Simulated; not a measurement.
# In2O4H2, PBE: a self-consistent calculation at fixed positions

Program: an electronic-structure code (development build), plane waves with its own PAW datasets. The cell is disordered. It was generated, and needn't be a real material.

## Input

Lengths are in Å, energies in eV and positions fractional. Keys for the starting density, mixing and convergence are left out.

```yaml
crystal:
  lattice:
    - [4.677163, -0.103854, -0.125705]
    - [-0.344924, 4.480866, 0.221415]
    - [-0.189694, 0.591625, 4.176634]
  atoms:
    - { symbol: In, position: [0.089133, 0.802676, 0.033871] }
    - { symbol: In, position: [0.696045, 0.073888, 0.414888] }
    - { symbol: O, position: [0.46182, 0.366179, 0.810964] }
    - { symbol: O, position: [0.581815, 0.794337, 0.956732] }
    - { symbol: O, position: [0.882849, 0.31409, 0.881708] }
    - { symbol: O, position: [0.177809, 0.35366, 0.458803] }
    - { symbol: H, position: [0.422152, 0.437466, 0.178322] }
    - { symbol: H, position: [0.684727, 0.537319, 0.525614] }
kpoints:
  mp_grid: { grid: [4, 4, 4], shift: [0.0, 0.5, 0.0] }
magnetization:
  spin_polarized: false
scf:
  occupations: { method: fermi_dirac }
  lower_state_search: "off"
hamiltonian:
  pseudopotentials: { kind: paw }
  xc: pbe
basis:
  ecutwfc: 420
```

## Result

- Free energy: -13484.0887 eV per cell, -1685.5111 eV per atom (its zero depends on the PAW datasets)
- Energy extrapolated to zero smearing: -13484.0265 eV per cell
- Valence electrons: 52
- k-points at the start of the run: 32
- Spin: not polarised

Electrons near each atom are the smooth valence density's integral over a sphere (radii in Å: In 1.40, O 0.95, H 0.66). The spheres may overlap, only waves up to 11 Å⁻¹ are summed, and the values aren't ionic charges.

| Atom | Electrons |
|---|---|
| In 1 | 11.21 |
| In 2 | 11.25 |
| O 3 | 5.32 |
| O 4 | 5.47 |
| O 5 | 5.41 |
| O 6 | 5.38 |
| H 7 | 0.47 |
| H 8 | 0.49 |

Long-wave Fourier components of the smooth valence density, as the integral over the cell of the density times exp(-iG·r), in electrons:

| h k l | d, Å | Re | Im |
|---|---|---|---|
| 1 0 0 | 4.649 | 0.64 | 4.67 |
| 0 1 0 | 4.399 | 3.13 | -3.09 |
| 0 0 1 | 4.138 | 6.41 | 0.96 |
| 1 -1 0 | 3.345 | -3.96 | 5.50 |
| 0 1 1 | 3.339 | 1.71 | 7.01 |
| 1 0 -1 | 3.182 | 4.01 | -0.12 |
| 1 1 0 | 3.064 | 3.20 | 9.58 |
| 1 0 1 | 3.007 | 3.42 | -5.89 |
| 1 -1 -1 | 2.869 | -1.75 | -12.8 |
| 0 1 -1 | 2.768 | -4.54 | 18.0 |
| 1 1 1 | 2.578 | 11.8 | -4.72 |
| 1 -1 1 | 2.397 | 1.92 | -5.89 |
| 1 1 -1 | 2.361 | 1.86 | -6.28 |
| 2 0 0 | 2.325 | 1.12 | -9.51 |

This state isn't known to be the ground state.
